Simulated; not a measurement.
# Cs4O4Au4, r2SCAN: a self-consistent calculation at fixed positions

Program: an electronic-structure code (development build), plane waves with its own PAW datasets. The cell is a slab in vacuum. It was generated, and needn't be a real material.

## Input

Lengths are in Å, energies in eV and positions fractional. Keys for the starting density, mixing and convergence are left out.

```yaml
crystal:
  lattice:
    - [7.891457, 0.0, 0.0]
    - [-3.696563, -11.25961, 0.0]
    - [0.0, 0.0, 10.90634]
  atoms:
    - { symbol: Cs, position: [0.146393, 0.266986, 0.077502] }
    - { symbol: Cs, position: [0.738725, 0.391772, 0.180083] }
    - { symbol: Cs, position: [0.743462, 0.046202, 0.205016] }
    - { symbol: Cs, position: [0.146245, 0.923158, 0.097308] }
    - { symbol: O, position: [0.09658, 0.468801, 0.249667] }
    - { symbol: O, position: [0.805311, 0.201484, 0.008367] }
    - { symbol: O, position: [0.802951, 0.848447, 0.033215] }
    - { symbol: O, position: [0.082562, 0.12182, 0.268943] }
    - { symbol: Au, position: [0.388287, 0.535654, 0.289771] }
    - { symbol: Au, position: [0.714698, 0.710974, 0.187183] }
    - { symbol: Au, position: [0.370483, 0.17009, 0.326306] }
    - { symbol: Au, position: [0.163956, 0.600766, 0.083674] }
kpoints:
  mp_grid: { grid: [3, 2, 1], shift: [0.0, 0.0, 0.0] }
magnetization:
  spin_polarized: false
scf:
  occupations: { method: fermi_dirac, width: 0.0764 }
  lower_state_search: "off"
hamiltonian:
  pseudopotentials: { kind: paw }
  xc: r2scan
total_charge: -2
basis:
  ecutwfc: 500
```

## Result

- Free energy: -77659.3789 eV per cell, -6471.6149 eV per atom (its zero depends on the PAW datasets)
- Energy extrapolated to zero smearing: -77659.1958 eV per cell
- Valence electrons: 138
- k-points at the start of the run: 4
- Spin: not polarised

Electrons near each atom are the smooth valence density's integral over a sphere (radii in Å: Cs 1.40, O 0.95, Au 1.40). The spheres may overlap, only waves up to 11 Å⁻¹ are summed, and the values aren't ionic charges.

| Atom | Electrons |
|---|---|
| Cs 1 | 6.73 |
| Cs 2 | 6.70 |
| Cs 3 | 6.71 |
| Cs 4 | 6.71 |
| O 5 | 5.44 |
| O 6 | 5.43 |
| O 7 | 5.43 |
| O 8 | 5.48 |
| Au 9 | 17.68 |
| Au 10 | 17.66 |
| Au 11 | 17.70 |
| Au 12 | 17.67 |

Long-wave Fourier components of the smooth valence density, as its integral over the cell times exp(-iG·r), in electrons:

| h k l | d, Å | Re | Im |
|---|---|---|---|
| 0 1 0 | 11.260 | -16.8 | -1.34 |
| 0 0 1 | 10.906 | 40.8 | -97.6 |
| 0 1 1 | 7.834 | -5.80 | 31.2 |
| 0 1 -1 | 7.834 | -3.54 | -0.94 |
| 1 0 0 | 7.498 | 1.79 | -13.7 |
| 1 -1 0 | 7.395 | 20.0 | 13.7 |
| 1 0 1 | 6.178 | 13.1 | 17.6 |
| 1 0 -1 | 6.178 | 36.1 | 1.36 |
| 1 -1 1 | 6.121 | -1.81 | -9.37 |
| 1 -1 -1 | 6.121 | -16.1 | 35.2 |
| 0 2 0 | 5.630 | -0.93 | -37.1 |
| 1 1 0 | 5.499 | -9.57 | 17.5 |
| 0 0 2 | 5.453 | -30.7 | -24.8 |
| 1 -2 0 | 5.379 | 22.4 | -31.9 |

This state isn't known to be the ground state.
